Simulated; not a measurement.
# B3CaO4, PBE: a self-consistent calculation at fixed positions

Program: an electronic-structure code (development build), plane waves with its own PAW datasets. The cell is a known structure type with other elements put in, then strained and with its atoms displaced. It was generated, and needn't be a real material.

## Input

Lengths are in Å, energies in eV and positions fractional. Keys for the starting density, mixing and convergence are left out.

```yaml
crystal:
  lattice:
    - [-2.31491, 2.345378, 2.960718]
    - [2.342648, -2.269121, 2.922963]
    - [2.284132, 2.238343, -2.901379]
  atoms:
    - { symbol: B, position: [0.992675, 0.000968, 0.992966] }
    - { symbol: Ca, position: [0.489219, 0.498147, 0.990637] }
    - { symbol: O, position: [0.326669, 0.33832, 0.369333] }
    - { symbol: O, position: [0.677641, 0.064362, 0.005947] }
    - { symbol: O, position: [0.952856, 0.94984, 0.62375] }
    - { symbol: O, position: [0.042674, 0.654596, 0.984302] }
    - { symbol: B, position: [0.757111, 0.247879, 0.505412] }
    - { symbol: B, position: [0.236058, 0.736764, 0.501384] }
kpoints:
  mp_grid: { grid: [5, 5, 6], shift: [0.0, 0.0, 0.5] }
magnetization:
  spin_polarized: false
scf:
  occupations: { method: fermi_dirac }
  lower_state_search: "off"
hamiltonian:
  pseudopotentials: { kind: paw }
  xc: pbe
basis:
  ecutwfc: 420
```

## Result

- Free energy: -4551.0452 eV per cell, -568.8806 eV per atom (its zero depends on the PAW datasets)
- Energy extrapolated to zero smearing: -4551.0200 eV per cell
- Valence electrons: 43
- k-points at the start of the run: 75
- Spin: not polarised

Electrons near each atom are the smooth valence density's integral over a sphere (radii in Å: B 1.15, Ca 1.40, O 0.95). The spheres may overlap, only waves up to 11 Å⁻¹ are summed, and the values aren't ionic charges.

| Atom | Electrons |
|---|---|
| B 1 | 4.89 |
| Ca 2 | 9.11 |
| O 3 | 5.86 |
| O 4 | 5.85 |
| O 5 | 5.91 |
| O 6 | 5.83 |
| B 7 | 2.85 |
| B 8 | 2.82 |

Long-wave Fourier components of the smooth valence density, as its integral over the cell times exp(-iG·r), in electrons:

| h k l | d, Å | Re | Im |
|---|---|---|---|
| 1 0 0 | 3.661 | 0.08 | -0.21 |
| 0 1 0 | 3.654 | -1.38 | -0.63 |
| 1 0 -1 | 3.619 | -0.59 | -0.50 |
| 0 1 -1 | 3.570 | -0.22 | -0.62 |
| 1 -1 0 | 3.278 | 6.69 | 0.77 |
| 0 0 1 | 3.234 | 7.21 | 0.61 |
| 1 1 -1 | 2.941 | 1.27 | -0.06 |
| 1 -1 -1 | 2.313 | -4.40 | 0.17 |
| 1 -1 1 | 2.291 | -3.31 | 0.15 |
| 1 1 0 | 2.203 | 5.58 | 12.1 |
| 2 0 -1 | 2.202 | 5.11 | -11.1 |
| 0 2 -1 | 2.176 | 4.82 | -11.9 |
| 1 1 -2 | 2.149 | 5.75 | 10.8 |
| 2 -1 -1 | 1.960 | -5.00 | -5.66 |

This state isn't known to be the ground state.
